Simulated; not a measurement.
# Ga3Mg3La3, revPBE: a self-consistent calculation at fixed positions

Program: an electronic-structure code (development build), plane waves with its own PAW datasets. The cell matches entry 7222781 of the Crystallography Open Database, at 1.011 times its volume per atom.

## Input

Lengths are in Å, energies in eV and positions fractional. Keys for the starting density, mixing and convergence are left out.

```yaml
crystal:
  lattice:
    - [7.630791, 0.0, 0.0]
    - [-3.815395, 6.608464, 0.0]
    - [0.0, 0.0, 4.613406]
  atoms:
    - { symbol: Ga, position: [0.3333, 0.6667, 0.5] }
    - { symbol: Ga, position: [0.6667, 0.3333, 0.5] }
    - { symbol: Ga, position: [0.0, 0.0, 0.0] }
    - { symbol: Mg, position: [0.2415, 0.0, 0.5] }
    - { symbol: Mg, position: [0.7585, 0.7585, 0.5] }
    - { symbol: Mg, position: [0.0, 0.2415, 0.5] }
    - { symbol: La, position: [0.57829, 0.0, 0.0] }
    - { symbol: La, position: [0.42171, 0.42171, 0.0] }
    - { symbol: La, position: [0.0, 0.57829, 0.0] }
kpoints:
  mp_grid: { grid: [3, 3, 4], shift: [0.0, 0.0, 0.0] }
magnetization:
  spin_polarized: false
scf:
  occupations: { method: gaussian, width: 0.0112 }
  lower_state_search: "off"
hamiltonian:
  pseudopotentials: { kind: paw }
  xc: revpbe
basis:
  ecutwfc: 420
```

## Result

- Free energy: -35913.7010 eV per cell, -3990.4112 eV per atom (its zero depends on the PAW datasets)
- Energy extrapolated to zero smearing: -35913.7003 eV per cell
- Valence electrons: 102
- k-points at the start of the run: 12
- Spin: not polarised

Electrons near each atom are the smooth valence density's integral over a sphere (radii in Å: Ga 1.40, Mg 1.40, La 1.40). The spheres may overlap, only waves up to 11 Å⁻¹ are summed, and the values aren't ionic charges.

| Atom | Electrons |
|---|---|
| Ga 1 | 12.01 |
| Ga 2 | 12.01 |
| Ga 3 | 11.98 |
| Mg 4 | 8.91 |
| Mg 5 | 8.91 |
| Mg 6 | 8.91 |
| La 7 | 8.22 |
| La 8 | 8.22 |
| La 9 | 8.22 |

Long-wave Fourier components of the smooth valence density, as its integral over the cell times exp(-iG·r), in electrons:

| h k l | d, Å | Re | Im |
|---|---|---|---|
| 0 1 0 | 6.609 | 3.40 | 0.00 |
| 1 0 0 | 6.609 | 3.40 | 0.00 |
| 1 -1 0 | 6.609 | 3.39 | 0.00 |
| 0 0 1 | 4.613 | -15.5 | 0.00 |
| 1 1 0 | 3.815 | 17.2 | -4.80 |
| 1 -2 0 | 3.815 | 17.2 | -4.80 |
| 2 -1 0 | 3.815 | 17.2 | 4.80 |
| 0 1 1 | 3.783 | 7.57 | 0.00 |
| 0 1 -1 | 3.783 | 7.57 | 0.00 |
| 1 0 1 | 3.783 | 7.57 | 0.00 |
| 1 0 -1 | 3.783 | 7.57 | 0.00 |
| 1 -1 1 | 3.783 | 7.58 | 0.00 |
| 1 -1 -1 | 3.783 | 7.58 | 0.00 |
| 0 2 0 | 3.304 | 2.33 | 0.00 |

This state isn't known to be the ground state.
